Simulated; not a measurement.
# Si4La2, PBE: a self-consistent calculation at fixed positions

Program: an electronic-structure code (development build), plane waves with its own PAW datasets. The cell is strained, with displaced atoms. It was generated, and needn't be a real material.

## Input

Lengths are in Å, energies in eV and positions fractional. Keys for the starting density, mixing and convergence are left out.

```yaml
crystal:
  lattice:
    - [-0.000277, 4.266182, -0.002293]
    - [4.260591, -0.000277, -0.001565]
    - [2.132671, 2.136634, -6.853119]
  atoms:
    - { symbol: Si, position: [0.371414, 0.522245, 0.126804] }
    - { symbol: Si, position: [0.19236, 0.68278, 0.627208] }
    - { symbol: Si, position: [0.345323, 0.859298, 0.328827] }
    - { symbol: Si, position: [0.548041, 0.602038, 0.840963] }
    - { symbol: La, position: [0.948268, 0.052976, 0.025169] }
    - { symbol: La, position: [0.707186, 0.258102, 0.490661] }
kpoints:
  mp_grid: { grid: [5, 5, 3], shift: [0.5, 0.5, 0.5] }
magnetization:
  spin_polarized: false
scf:
  occupations: { method: fermi_dirac }
  lower_state_search: "off"
hamiltonian:
  pseudopotentials: { kind: paw }
  xc: pbe
basis:
  ecutwfc: 420
```

## Result

- Free energy: -15045.2438 eV per cell, -2507.5406 eV per atom (its zero depends on the PAW datasets)
- Energy extrapolated to zero smearing: -15045.1986 eV per cell
- Valence electrons: 38
- k-points at the start of the run: 38
- Spin: not polarised

Electrons near each atom are the smooth valence density's integral over a sphere (radii in Å: Si 1.40, La 1.40). The spheres may overlap, only waves up to 11 Å⁻¹ are summed, and the values aren't ionic charges.

| Atom | Electrons |
|---|---|
| Si 1 | 3.85 |
| Si 2 | 3.66 |
| Si 3 | 3.82 |
| Si 4 | 3.71 |
| La 5 | 8.34 |
| La 6 | 8.30 |

Long-wave Fourier components of the smooth valence density, as its integral over the cell times exp(-iG·r), in electrons:

| h k l | d, Å | Re | Im |
|---|---|---|---|
| 0 0 1 | 6.851 | 0.13 | -2.05 |
| 1 0 1 | 4.075 | 4.33 | -2.42 |
| 1 0 0 | 4.072 | 0.30 | 3.34 |
| 0 1 1 | 4.069 | 2.25 | 0.35 |
| 0 1 0 | 4.068 | 2.28 | -3.12 |
| 0 0 2 | 3.426 | 8.16 | -1.37 |
| 1 0 2 | 3.119 | 1.92 | 3.08 |
| 0 1 2 | 3.117 | 3.42 | -6.11 |
| 1 0 -1 | 3.116 | 4.37 | -1.79 |
| 0 1 -1 | 3.114 | 3.55 | 3.72 |
| 1 -1 0 | 3.015 | -1.18 | 2.52 |
| 1 1 1 | 3.014 | 0.13 | -1.58 |
| 1 1 2 | 2.760 | 8.54 | 0.14 |
| 1 -1 1 | 2.760 | 8.09 | 4.02 |

This state isn't known to be the ground state.
